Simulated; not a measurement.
# Eu2Ni4ClB3, a composed functional: a self-consistent calculation at fixed positions

Program: an electronic-structure code (development build), plane waves with its own PAW datasets. The cell is a crystal's, with a point defect. It was generated, and needn't be a real material.

## Input

Lengths are in Å, energies in eV and positions fractional. Keys for the starting density, mixing and convergence are left out.

```yaml
crystal:
  lattice:
    - [4.507226, 2.822961, 0.000729]
    - [4.509391, -2.826425, 0.006284]
    - [-0.065433, -2.818834, -5.933555]
  atoms:
    - { symbol: Eu, position: [0.825879, 0.970419, 0.737815] }
    - { symbol: Eu, position: [0.097833, 0.146428, 0.208005] }
    - { symbol: Ni, position: [0.492948, 0.542693, 0.785475] }
    - { symbol: Ni, position: [0.217245, 0.27232, 0.674906] }
    - { symbol: Ni, position: [0.442082, 0.451997, 0.235733] }
    - { symbol: Ni, position: [0.754252, 0.805655, 0.280773] }
    - { symbol: Cl, position: [0.458821, 0.920835, 0.954244] }
    - { symbol: B, position: [0.68417, 0.489739, 0.522182] }
    - { symbol: B, position: [0.502945, 0.173702, 0.996724] }
    - { symbol: B, position: [0.342981, 0.498539, 0.482802] }
kpoints:
  mp_grid: { grid: [4, 4, 3], shift: [0.0, 0.0, 0.5] }
magnetization:
  spin_polarized: false
scf:
  occupations: { method: fermi_dirac, width: 0.0708 }
hamiltonian:
  pseudopotentials: { kind: paw }
  xc: { exchange: r2scan, correlation: pbe }
basis:
  ecutwfc: 500
```

## Result

- Free energy: -42473.4666 eV per cell, -4247.3467 eV per atom (its zero depends on the PAW datasets)
- Energy extrapolated to zero smearing: -42473.3842 eV per cell
- Valence electrons: 122
- k-points at the start of the run: 26
- Spin: not polarised

Electrons near each atom are the smooth valence density's integral over a sphere (radii in Å: Eu 1.40, Ni 1.38, Cl 1.28, B 1.15). The spheres may overlap, only waves up to 11 Å⁻¹ are summed, and the values aren't ionic charges.

| Atom | Electrons |
|---|---|
| Eu 1 | 14.78 |
| Eu 2 | 14.67 |
| Ni 3 | 17.82 |
| Ni 4 | 18.37 |
| Ni 5 | 17.83 |
| Ni 6 | 17.85 |
| Cl 7 | 7.27 |
| B 8 | 2.84 |
| B 9 | 3.75 |
| B 10 | 3.15 |

Long-wave Fourier components of the smooth valence density, as its integral over the cell times exp(-iG·r), in electrons:

| h k l | d, Å | Re | Im |
|---|---|---|---|
| 0 0 1 | 5.936 | -0.03 | 0.33 |
| 1 1 0 | 4.508 | -0.93 | 9.05 |
| 0 1 0 | 4.454 | -5.91 | -8.85 |
| 1 0 -1 | 4.446 | -14.6 | 3.01 |
| 1 0 0 | 4.431 | -19.7 | -3.03 |
| 0 1 1 | 4.429 | 12.8 | 1.48 |
| 1 1 -1 | 3.611 | 9.57 | -9.93 |
| 1 1 1 | 3.570 | 6.41 | -0.39 |
| 0 1 -1 | 3.063 | -4.49 | 4.03 |
| 1 0 -2 | 3.057 | 23.4 | 8.65 |
| 1 0 1 | 3.043 | 0.03 | -2.76 |
| 0 1 2 | 3.039 | -15.0 | -1.14 |
| 0 0 2 | 2.968 | -57.0 | -6.91 |
| 1 -1 -1 | 2.825 | 0.35 | 3.83 |

This state isn't known to be the ground state.
